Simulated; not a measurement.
# BrBi2O4La, PBE0: a self-consistent calculation at fixed positions

Program: an electronic-structure code (development build), plane waves with its own PAW datasets. The cell is a known structure type with other elements put in, at an estimated volume. It was generated, and needn't be a real material.

## Input

Lengths are in Å, energies in eV and positions fractional. Keys for the starting density, mixing and convergence are left out.

```yaml
crystal:
  lattice:
    - [3.920015, 0.0, 0.0]
    - [0.0, 3.920015, 0.0]
    - [0.0, 0.0, 9.071008]
  atoms:
    - { symbol: Br, position: [0.0, 0.0, 0.5] }
    - { symbol: Bi, position: [0.5, 0.5, 0.7194] }
    - { symbol: Bi, position: [0.5, 0.5, 0.2806] }
    - { symbol: O, position: [0.5, 0.0, 0.847] }
    - { symbol: O, position: [0.0, 0.5, 0.847] }
    - { symbol: O, position: [0.5, 0.0, 0.153] }
    - { symbol: O, position: [0.0, 0.5, 0.153] }
    - { symbol: La, position: [0.0, 0.0, 0.0] }
kpoints:
  mp_grid: { grid: [3, 3, 1], shift: [0, 0, 0] }
magnetization:
  spin_polarized: false
scf:
  occupations: { method: fermi_dirac, width: 0.0265 }
hamiltonian:
  pseudopotentials: { kind: paw }
  xc: pbe0
basis:
  ecutwfc: 420
```

## Result

The hybrid ran on the mesh above. Its free energy and density were then corrected to a 5×5×2 mesh, by adding the change that a PBE run showed between the two meshes.

- Free energy: -36107.0408 eV per cell, -4513.3801 eV per atom (its zero depends on the PAW datasets)
- Valence electrons: 72
- k-points at the start of the run: 3
- Spin: not polarised

Electrons near each atom are the smooth valence density's integral over a sphere (radii in Å: Br 1.40, Bi 1.40, O 0.95, La 1.40). The spheres may overlap, only waves up to 11 Å⁻¹ are summed, and the values aren't ionic charges.

| Atom | Electrons |
|---|---|
| Br 1 | 6.11 |
| Bi 2 | 12.63 |
| Bi 3 | 12.63 |
| O 4 | 5.73 |
| O 5 | 5.73 |
| O 6 | 5.73 |
| O 7 | 5.73 |
| La 8 | 8.36 |

Long-wave Fourier components of the smooth valence density, as its integral over the cell times exp(-iG·r), in electrons:

| h k l | d, Å | Re | Im |
|---|---|---|---|
| 0 0 1 | 9.071 | 11.5 | 0.00 |
| 0 0 2 | 4.535 | -15.9 | 0.00 |
| 0 1 0 | 3.920 | -9.41 | 0.00 |
| 1 0 0 | 3.920 | -9.41 | 0.00 |
| 0 1 1 | 3.598 | 5.19 | 0.00 |
| 0 1 -1 | 3.598 | 5.19 | 0.00 |
| 1 0 1 | 3.598 | 5.19 | 0.00 |
| 1 0 -1 | 3.598 | 5.19 | 0.00 |
| 0 0 3 | 3.024 | -7.87 | 0.00 |
| 0 1 2 | 2.966 | 21.1 | 0.00 |
| 0 1 -2 | 2.966 | 21.1 | 0.00 |
| 1 0 2 | 2.966 | 21.1 | 0.00 |
| 1 0 -2 | 2.966 | 21.1 | 0.00 |
| 1 1 0 | 2.772 | 3.04 | 0.00 |

This state isn't known to be the ground state.
